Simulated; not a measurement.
# HReMnCa, a composed functional: a self-consistent calculation at fixed positions

Program: an electronic-structure code (development build), plane waves with its own PAW datasets. The cell is a known structure type with other elements put in, at an estimated volume. It was generated, and needn't be a real material.

## Input

Lengths are in Å, energies in eV and positions fractional. Keys for the starting density, mixing and convergence are left out.

```yaml
crystal:
  lattice:
    - [3.943715, 0.0, 0.0]
    - [-1.971858, 3.415361, 0.0]
    - [0.0, 0.0, 4.591217]
  atoms:
    - { symbol: H, position: [0.6667, 0.3333, 0.925] }
    - { symbol: Re, position: [0.3333, 0.6667, 0.4337], spin: 2.0 }
    - { symbol: Mn, position: [0.6667, 0.3333, 0.5568], spin: -4.5 }
    - { symbol: Ca, position: [0.0, 0.0, 0.0] }
kpoints:
  mp_grid: { grid: [5, 5, 4], shift: [0, 0, 0] }
magnetization:
  spin_polarized: true
scf:
  occupations: { method: fermi_dirac }
hamiltonian:
  pseudopotentials: { kind: paw }
  xc:
    exchange: pbe
    correlation: pbe
    exx: { coeff: 0.106, omega: 0.275 }
basis:
  ecutwfc: 420
```

## Result

- Free energy: -16597.5190 eV per cell, -4149.3798 eV per atom (its zero depends on the PAW datasets)
- Energy extrapolated to zero smearing: -16597.4777 eV per cell
- Valence electrons: 41
- k-points at the start of the run: 33
- Spin: collinear
- Total spin moment of the cell: about -1.3 μB

Electrons near each atom are the smooth valence density's integral over a sphere (radii in Å: H 0.66, Re 1.40, Mn 1.40, Ca 1.40). The spheres may overlap, only waves up to 11 Å⁻¹ are summed, and the values aren't ionic charges. The spin moments are the program's own, from other spheres that don't overlap.

| Atom | Electrons | Spin moment, μB |
|---|---|---|
| H 1 | 0.68 | 0.03 |
| Re 2 | 13.77 | 0.53 |
| Mn 3 | 15.13 | -1.48 |
| Ca 4 | 8.57 | -0.01 |

Long-wave Fourier components of the smooth valence density, as its integral over the cell times exp(-iG·r), in electrons:

| h k l | d, Å | Re | Im |
|---|---|---|---|
| 0 0 1 | 4.591 | -14.1 | 0.21 |
| 1 0 0 | 3.415 | -4.41 | 2.25 |
| 0 1 0 | 3.415 | -4.41 | -2.25 |
| 1 -1 0 | 3.415 | -4.42 | -2.25 |
| 0 1 1 | 2.740 | 18.6 | 1.20 |
| 0 1 -1 | 2.740 | 7.07 | 1.95 |
| 1 0 1 | 2.740 | 7.07 | -1.95 |
| 1 0 -1 | 2.740 | 18.6 | -1.20 |
| 1 -1 1 | 2.740 | 18.6 | 1.20 |
| 1 -1 -1 | 2.740 | 7.08 | 1.95 |
| 0 0 2 | 2.296 | 15.0 | -0.80 |
| 1 1 0 | 1.972 | 15.7 | 0.00 |
| 2 -1 0 | 1.972 | 15.7 | 0.00 |
| 1 -2 0 | 1.972 | 15.7 | 0.00 |

This state isn't known to be the ground state.
